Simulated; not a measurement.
# K2Cd2Sb2F2, PBE: a self-consistent calculation at fixed positions

Program: an electronic-structure code (development build), plane waves with its own PAW datasets. The cell is a known structure type with other elements put in, then strained and with its atoms displaced. It was generated, and needn't be a real material.

## Input

Lengths are in Å, energies in eV and positions fractional. Keys for the starting density, mixing and convergence are left out.

```yaml
crystal:
  lattice:
    - [4.59033, -0.017534, 0.017815]
    - [-0.017534, 4.635477, 0.00941]
    - [0.037893, 0.020016, 9.784218]
  atoms:
    - { symbol: K, position: [0.251741, 0.226127, 0.368366] }
    - { symbol: K, position: [0.80568, 0.718469, 0.618549] }
    - { symbol: Cd, position: [0.251, 0.75774, 0.000709] }
    - { symbol: Cd, position: [0.743555, 0.252742, 0.969954] }
    - { symbol: Sb, position: [0.221453, 0.254292, 0.792189] }
    - { symbol: Sb, position: [0.724868, 0.757508, 0.129764] }
    - { symbol: F, position: [0.360357, 0.761072, 0.51519] }
    - { symbol: F, position: [0.818875, 0.243621, 0.496919] }
kpoints:
  mp_grid: { grid: [4, 4, 2], shift: [0.0, 0.0, 0.0] }
magnetization:
  spin_polarized: false
scf:
  occupations: { method: fermi_dirac }
  lower_state_search: "off"
hamiltonian:
  pseudopotentials: { kind: paw }
  xc: pbe
basis:
  ecutwfc: 420
```

## Result

- Free energy: -34172.5049 eV per cell, -4271.5631 eV per atom (its zero depends on the PAW datasets)
- Energy extrapolated to zero smearing: -34172.4533 eV per cell
- Valence electrons: 102
- k-points at the start of the run: 20
- Spin: not polarised

Electrons near each atom are the smooth valence density's integral over a sphere (radii in Å: K 1.40, Cd 1.40, Sb 1.40, F 0.96). The spheres may overlap, only waves up to 11 Å⁻¹ are summed, and the values aren't ionic charges.

| Atom | Electrons |
|---|---|
| K 1 | 7.87 |
| K 2 | 7.93 |
| Cd 3 | 18.87 |
| Cd 4 | 18.82 |
| Sb 5 | 12.97 |
| Sb 6 | 13.24 |
| F 7 | 6.66 |
| F 8 | 6.67 |

Long-wave Fourier components of the smooth valence density, as its integral over the cell times exp(-iG·r), in electrons:

| h k l | d, Å | Re | Im |
|---|---|---|---|
| 0 0 1 | 9.784 | 25.5 | 6.90 |
| 0 0 2 | 4.892 | 34.9 | -0.79 |
| 0 1 0 | 4.635 | 1.15 | 0.00 |
| 1 0 0 | 4.590 | 0.25 | 0.65 |
| 0 1 1 | 4.196 | 12.5 | 2.41 |
| 0 1 -1 | 4.182 | -11.7 | 6.92 |
| 1 0 1 | 4.168 | 5.59 | 7.54 |
| 1 0 -1 | 4.143 | -8.73 | -0.82 |
| 0 1 2 | 3.372 | 33.6 | 10.7 |
| 1 0 2 | 3.360 | 15.6 | 9.41 |
| 0 1 -2 | 3.358 | -31.2 | 8.35 |
| 1 0 -2 | 3.334 | -21.7 | 7.31 |
| 1 -1 0 | 3.274 | -9.70 | 4.80 |
| 0 0 3 | 3.261 | 8.33 | -3.04 |

This state isn't known to be the ground state.
